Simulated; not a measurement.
# Cu2F4, PBEsol: a self-consistent calculation at fixed positions

Program: an electronic-structure code (development build), plane waves with its own PAW datasets. The cell is a known structure type with other elements put in, at an estimated volume. It was generated, and needn't be a real material.

## Input

Lengths are in Å, energies in eV and positions fractional. Keys for the starting density, mixing and convergence are left out.

```yaml
crystal:
  lattice:
    - [4.83847436, 0.0, 0.0]
    - [0.0, 4.83847436, 0.0]
    - [0.0, 0.0, 3.18057924]
  atoms:
    - { symbol: Cu, position: [0.0, 0.0, 0.0], spin: 1.0 }
    - { symbol: Cu, position: [0.5, 0.5, 0.5], spin: 1.0 }
    - { symbol: F, position: [0.304, 0.304, 0.0] }
    - { symbol: F, position: [0.696, 0.696, 0.0] }
    - { symbol: F, position: [0.804, 0.196, 0.5] }
    - { symbol: F, position: [0.196, 0.804, 0.5] }
kpoints:
  mp_grid: { grid: [4, 4, 6], shift: [0.5, 0.5, 0.0] }
magnetization:
  spin_polarized: true
scf:
  occupations: { method: fermi_dirac, width: 0.049 }
hamiltonian:
  pseudopotentials: { kind: paw }
  xc: pbesol
basis:
  ecutwfc: 420
```

## Result

- Free energy: -16376.7249 eV per cell, -2729.4542 eV per atom (its zero depends on the PAW datasets)
- Energy extrapolated to zero smearing: -16376.7163 eV per cell
- Valence electrons: 66
- k-points at the start of the run: 12
- Spin: collinear
- Total spin moment of the cell: about 2.0 μB

Electrons near each atom are the smooth valence density's integral over a sphere (radii in Å: Cu 1.40, F 0.96). The spheres may overlap, only waves up to 11 Å⁻¹ are summed, and the values aren't ionic charges. The spin moments are the program's own, from other spheres that don't overlap.

| Atom | Electrons | Spin moment, μB |
|---|---|---|
| Cu 1 | 18.41 | 0.73 |
| Cu 2 | 18.41 | 0.73 |
| F 3 | 6.67 | 0.14 |
| F 4 | 6.67 | 0.14 |
| F 5 | 6.67 | 0.14 |
| F 6 | 6.67 | 0.14 |

Long-wave Fourier components of the smooth valence density, as its integral over the cell times exp(-iG·r), in electrons:

| h k l | d, Å | Re | Im |
|---|---|---|---|
| 1 1 0 | 3.421 | 32.8 | 0.00 |
| 1 -1 0 | 3.421 | 32.8 | 0.00 |
| 0 1 1 | 2.658 | 20.5 | 0.00 |
| 0 1 -1 | 2.658 | 20.5 | 0.00 |
| 1 0 1 | 2.658 | 20.5 | 0.00 |
| 1 0 -1 | 2.658 | 20.5 | 0.00 |
| 0 2 0 | 2.419 | 11.2 | 0.00 |
| 2 0 0 | 2.419 | 11.2 | 0.00 |
| 1 1 1 | 2.329 | -16.3 | 0.00 |
| 1 1 -1 | 2.329 | -16.3 | 0.00 |
| 1 -1 1 | 2.329 | 16.3 | 0.00 |
| 1 -1 -1 | 2.329 | 16.3 | 0.00 |
| 1 2 0 | 2.164 | 10.2 | 0.00 |
| 1 -2 0 | 2.164 | -10.2 | 0.00 |

This state isn't known to be the ground state.
